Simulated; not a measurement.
# NbN, LDA +U with spin-orbit coupling: a self-consistent calculation at fixed positions

Program: an electronic-structure code (development build), plane waves with its own PAW datasets. The cell is a known structure type with other elements put in, at an estimated volume. It was generated, and needn't be a real material.

## Input

Lengths are in Å, energies in eV and positions fractional. Keys for the starting density, mixing and convergence are left out.

```yaml
crystal:
  lattice:
    - [0.0, 2.19464877, 2.19464877]
    - [2.19464877, 0.0, 2.19464877]
    - [2.19464877, 2.19464877, 0.0]
  atoms:
    - { symbol: Nb, position: [0.003718758, 0.993088467, 0.995215136] }
    - { symbol: "N", position: [0.497833377, 0.510376483, 0.489250218] }
kpoints:
  mp_grid: { grid: [7, 7, 7], shift: [0.0, 0.0, 0.0] }
magnetization:
  noncollinear: true
  spin_orbit: true
scf:
  occupations: { method: fermi_dirac }
hamiltonian:
  pseudopotentials: { kind: paw_fr }
  xc: lda
  hubbard:
    projectors: all-electron-ortho-atomic
    sites: [{ species: Nb, l: d, u_eff: 1.82 }]
basis:
  ecutwfc: 420
```

## Result

- Free energy: -4817.7293 eV per cell, -2408.8646 eV per atom (its zero depends on the PAW datasets)
- Energy extrapolated to zero smearing: -4817.7156 eV per cell
- Valence electrons: 18
- k-points at the start of the run: 172
- Spin: spinor wavefunctions, with every site's spin moment under 0.01 μB

Electrons near each atom are the smooth valence density's integral over a sphere (radii in Å: Nb 1.40, N 1.02). The spheres may overlap, only waves up to 11 Å⁻¹ are summed, and the values aren't ionic charges.

| Atom | Electrons |
|---|---|
| Nb 1 | 11.78 |
| N 2 | 5.09 |

Eigenvalues of the Hubbard occupation matrices (spin and orbital together):

- Nb 1 4d: 0.32 0.32 0.32 0.32 0.43 0.43 0.45 0.45 0.45 0.45

Long-wave Fourier components of the smooth valence density, as its integral over the cell times exp(-iG·r), in electrons:

| h k l | d, Å | Re | Im |
|---|---|---|---|
| 0 0 1 | 2.534 | 2.58 | -0.04 |
| 0 1 0 | 2.534 | 2.58 | 0.44 |
| 1 0 0 | 2.534 | 2.58 | -0.17 |
| 1 1 1 | 2.534 | 2.57 | 0.23 |
| 0 1 1 | 2.195 | 6.78 | 0.33 |
| 1 0 1 | 2.195 | 6.78 | 0.22 |
| 1 1 0 | 2.195 | 6.79 | -0.04 |
| 0 1 -1 | 1.552 | 3.14 | -0.14 |
| 1 0 -1 | 1.552 | 3.14 | -0.17 |
| 1 1 2 | 1.552 | 3.14 | 0.26 |
| 1 2 1 | 1.552 | 3.14 | 0.12 |
| 1 -1 0 | 1.552 | 3.14 | -0.03 |
| 2 1 1 | 1.552 | 3.15 | 0.09 |
| 0 1 2 | 1.323 | 0.42 | 0.06 |

This state isn't known to be the ground state.
